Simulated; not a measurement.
# Er2PdO4, PBE: a self-consistent calculation at fixed positions

Program: an electronic-structure code (development build), plane waves with its own PAW datasets. The cell is a slab in vacuum. It was generated, and needn't be a real material.

## Input

Lengths are in Å, energies in eV and positions fractional. Keys for the starting density, mixing and convergence are left out.

```yaml
crystal:
  lattice:
    - [3.859655, 0.0, 0.0]
    - [1.93057, 6.358138, 0.0]
    - [0.0, 0.0, 13.433451]
  atoms:
    - { symbol: Er, position: [0.357813, 0.308485, 0.01888] }
    - { symbol: Er, position: [0.634886, 0.751614, 0.092155] }
    - { symbol: Pd, position: [0.897766, 0.139481, 0.194377] }
    - { symbol: O, position: [0.020325, 0.052583, 0.056827] }
    - { symbol: O, position: [0.454139, 0.104846, 0.199903] }
    - { symbol: O, position: [0.212628, 0.604686, 0.121415] }
    - { symbol: O, position: [0.702273, 0.664355, 0.256212] }
kpoints:
  mp_grid: { grid: [5, 3, 1], shift: [0.0, 0.0, 0.0] }
magnetization:
  spin_polarized: false
scf:
  occupations: { method: fermi_dirac }
  lower_state_search: "off"
hamiltonian:
  pseudopotentials: { kind: paw }
  xc: pbe
basis:
  ecutwfc: 420
```

## Result

- Free energy: -33411.1998 eV per cell, -4773.0285 eV per atom (its zero depends on the PAW datasets)
- Energy extrapolated to zero smearing: -33410.5660 eV per cell
- Valence electrons: 86
- k-points at the start of the run: 8
- Spin: not polarised

Electrons near each atom are the smooth valence density's integral over a sphere (radii in Å: Er 1.40, Pd 1.40, O 0.95). The spheres may overlap, only waves up to 11 Å⁻¹ are summed, and the values aren't ionic charges.

| Atom | Electrons |
|---|---|
| Er 1 | 19.94 |
| Er 2 | 20.07 |
| Pd 3 | 17.66 |
| O 4 | 5.58 |
| O 5 | 5.65 |
| O 6 | 5.59 |
| O 7 | 5.27 |

Long-wave Fourier components of the smooth valence density, as its integral over the cell times exp(-iG·r), in electrons:

| h k l | d, Å | Re | Im |
|---|---|---|---|
| 0 0 1 | 13.434 | 56.4 | -48.7 |
| 0 0 2 | 6.717 | 8.92 | -45.7 |
| 0 1 0 | 6.358 | 5.80 | -7.75 |
| 0 1 1 | 5.747 | 0.47 | -15.0 |
| 0 1 -1 | 5.747 | -0.30 | 2.36 |
| 0 1 2 | 4.617 | -5.32 | -10.0 |
| 0 1 -2 | 4.617 | -15.2 | 2.75 |
| 0 0 3 | 4.478 | -3.38 | -17.0 |
| 1 1 0 | 3.693 | -8.98 | 0.93 |
| 1 0 0 | 3.693 | -10.5 | 5.09 |
| 0 1 3 | 3.661 | 2.79 | -3.26 |
| 0 1 -3 | 3.661 | -25.5 | -12.7 |
| 1 1 1 | 3.561 | -15.7 | 6.37 |
| 1 1 -1 | 3.561 | -2.92 | 5.44 |

This state isn't known to be the ground state.
